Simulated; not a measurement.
# Ca2H2Si2, PBE: a self-consistent calculation at fixed positions

Program: an electronic-structure code (development build), plane waves with its own PAW datasets. The cell is a known structure type with other elements put in, at an estimated volume. It was generated, and needn't be a real material.

## Input

Lengths are in Å, energies in eV and positions fractional. Keys for the starting density, mixing and convergence are left out.

```yaml
crystal:
  lattice:
    - [3.529468, 0.0, 0.0]
    - [0.0, 3.529468, 0.0]
    - [0.0, 0.0, 7.23733]
  atoms:
    - { symbol: Ca, position: [0.0, 0.5, 0.14] }
    - { symbol: Ca, position: [0.5, 0.0, 0.86] }
    - { symbol: H, position: [0.0, 0.0, 0.0] }
    - { symbol: H, position: [0.5, 0.5, 0.0] }
    - { symbol: Si, position: [0.0, 0.5, 0.67] }
    - { symbol: Si, position: [0.5, 0.0, 0.33] }
kpoints:
  mp_grid: { grid: [5, 5, 3], shift: [0.5, 0.5, 0.5] }
magnetization:
  spin_polarized: false
scf:
  occupations: { method: fermi_dirac }
  lower_state_search: "off"
hamiltonian:
  pseudopotentials: { kind: paw }
  xc: pbe
basis:
  ecutwfc: 420
```

## Result

- Free energy: -4935.3012 eV per cell, -822.5502 eV per atom (its zero depends on the PAW datasets)
- Energy extrapolated to zero smearing: -4935.2461 eV per cell
- Valence electrons: 30
- k-points at the start of the run: 12
- Spin: not polarised

Electrons near each atom are the smooth valence density's integral over a sphere (radii in Å: Ca 1.40, H 0.66, Si 1.40). The spheres may overlap, only waves up to 11 Å⁻¹ are summed, and the values aren't ionic charges.

| Atom | Electrons |
|---|---|
| Ca 1 | 8.88 |
| Ca 2 | 8.88 |
| H 3 | 0.74 |
| H 4 | 0.74 |
| Si 5 | 2.90 |
| Si 6 | 2.90 |

Long-wave Fourier components of the smooth valence density, as its integral over the cell times exp(-iG·r), in electrons:

| h k l | d, Å | Re | Im |
|---|---|---|---|
| 0 0 1 | 7.237 | 10.1 | 0.00 |
| 0 0 2 | 3.619 | -2.53 | 0.00 |
| 0 1 1 | 3.172 | 0.00 | 7.06 |
| 0 1 -1 | 3.172 | 0.00 | -7.06 |
| 1 0 1 | 3.172 | 0.00 | -7.06 |
| 1 0 -1 | 3.172 | 0.00 | 7.06 |
| 0 1 2 | 2.527 | 0.00 | 10.3 |
| 0 1 -2 | 2.527 | 0.00 | -10.3 |
| 1 0 2 | 2.527 | 0.00 | -10.3 |
| 1 0 -2 | 2.527 | 0.00 | 10.3 |
| 1 1 0 | 2.496 | -8.94 | 0.00 |
| 1 -1 0 | 2.496 | -8.94 | 0.00 |
| 0 0 3 | 2.412 | -5.94 | 0.00 |
| 1 1 1 | 2.359 | -4.20 | 0.00 |

This state isn't known to be the ground state.
